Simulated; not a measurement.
# Nb4Ni4Ge4, r2SCAN: a self-consistent calculation at fixed positions

Program: an electronic-structure code (development build), plane waves with its own PAW datasets. The cell is a slab in vacuum. It was generated, and needn't be a real material.

## Input

Lengths are in Å, energies in eV and positions fractional. Keys for the starting density, mixing and convergence are left out.

```yaml
crystal:
  lattice:
    - [3.740469, 0.0, 0.0]
    - [-0.005032, 7.16024, 0.0]
    - [0.0, 0.0, 13.417813]
  atoms:
    - { symbol: Nb, position: [0.23468, 0.678027, 0.190148] }
    - { symbol: Nb, position: [0.732747, 0.167664, 0.402361] }
    - { symbol: Nb, position: [0.214825, 0.795361, 0.435704] }
    - { symbol: Nb, position: [0.798683, 0.305715, 0.194509] }
    - { symbol: Ni, position: [0.257823, 0.065737, 0.262904] }
    - { symbol: Ni, position: [0.799197, 0.549628, 0.356483] }
    - { symbol: Ni, position: [0.237735, 0.431268, 0.029745] }
    - { symbol: Ni, position: [0.722689, 0.936223, 0.134173] }
    - { symbol: Ge, position: [0.247144, 0.376247, 0.316898] }
    - { symbol: Ge, position: [0.756776, 0.878325, 0.30339] }
    - { symbol: Ge, position: [0.238056, 0.117078, 0.08532] }
    - { symbol: Ge, position: [0.74775, 0.621963, 0.074767] }
kpoints:
  mp_grid: { grid: [5, 3, 1], shift: [0.0, 0.0, 0.0] }
magnetization:
  spin_polarized: false
scf:
  occupations: { method: fermi_dirac, width: 0.0764 }
  lower_state_search: "off"
hamiltonian:
  pseudopotentials: { kind: paw }
  xc: r2scan
basis:
  ecutwfc: 500
```

## Result

- Free energy: -58843.4038 eV per cell, -4903.6170 eV per atom (its zero depends on the PAW datasets)
- Energy extrapolated to zero smearing: -58843.3027 eV per cell
- Valence electrons: 180
- k-points at the start of the run: 8
- Spin: not polarised

Electrons near each atom are the smooth valence density's integral over a sphere (radii in Å: Nb 1.40, Ni 1.38, Ge 1.40). The spheres may overlap, only waves up to 11 Å⁻¹ are summed, and the values aren't ionic charges.

| Atom | Electrons |
|---|---|
| Nb 1 | 11.37 |
| Nb 2 | 11.28 |
| Nb 3 | 11.08 |
| Nb 4 | 11.45 |
| Ni 5 | 18.18 |
| Ni 6 | 18.01 |
| Ni 7 | 17.56 |
| Ni 8 | 18.03 |
| Ge 9 | 13.78 |
| Ge 10 | 13.66 |
| Ge 11 | 13.19 |
| Ge 12 | 13.42 |

Long-wave Fourier components of the smooth valence density, as the integral over the cell of the density times exp(-iG·r), in electrons:

| h k l | d, Å | Re | Im |
|---|---|---|---|
| 0 0 1 | 13.418 | 17.8 | -122 |
| 0 1 0 | 7.160 | -0.02 | -1.39 |
| 0 0 2 | 6.709 | -17.0 | -3.96 |
| 0 1 1 | 6.317 | -6.91 | -14.4 |
| 0 1 -1 | 6.317 | -4.58 | 3.20 |
| 0 1 2 | 4.896 | -16.8 | -9.02 |
| 0 1 -2 | 4.896 | -20.8 | 14.6 |
| 0 0 3 | 4.473 | 23.5 | -31.5 |
| 0 1 3 | 3.793 | -20.9 | -0.63 |
| 0 1 -3 | 3.793 | -36.2 | -22.6 |
| 1 0 0 | 3.740 | 8.06 | -0.75 |
| 1 0 1 | 3.603 | 2.64 | -16.2 |
| 1 0 -1 | 3.603 | -8.20 | -5.40 |
| 0 2 0 | 3.580 | 22.1 | -1.36 |

This state isn't known to be the ground state. Spin polarisation was switched off, and a magnetic state may lie much lower.
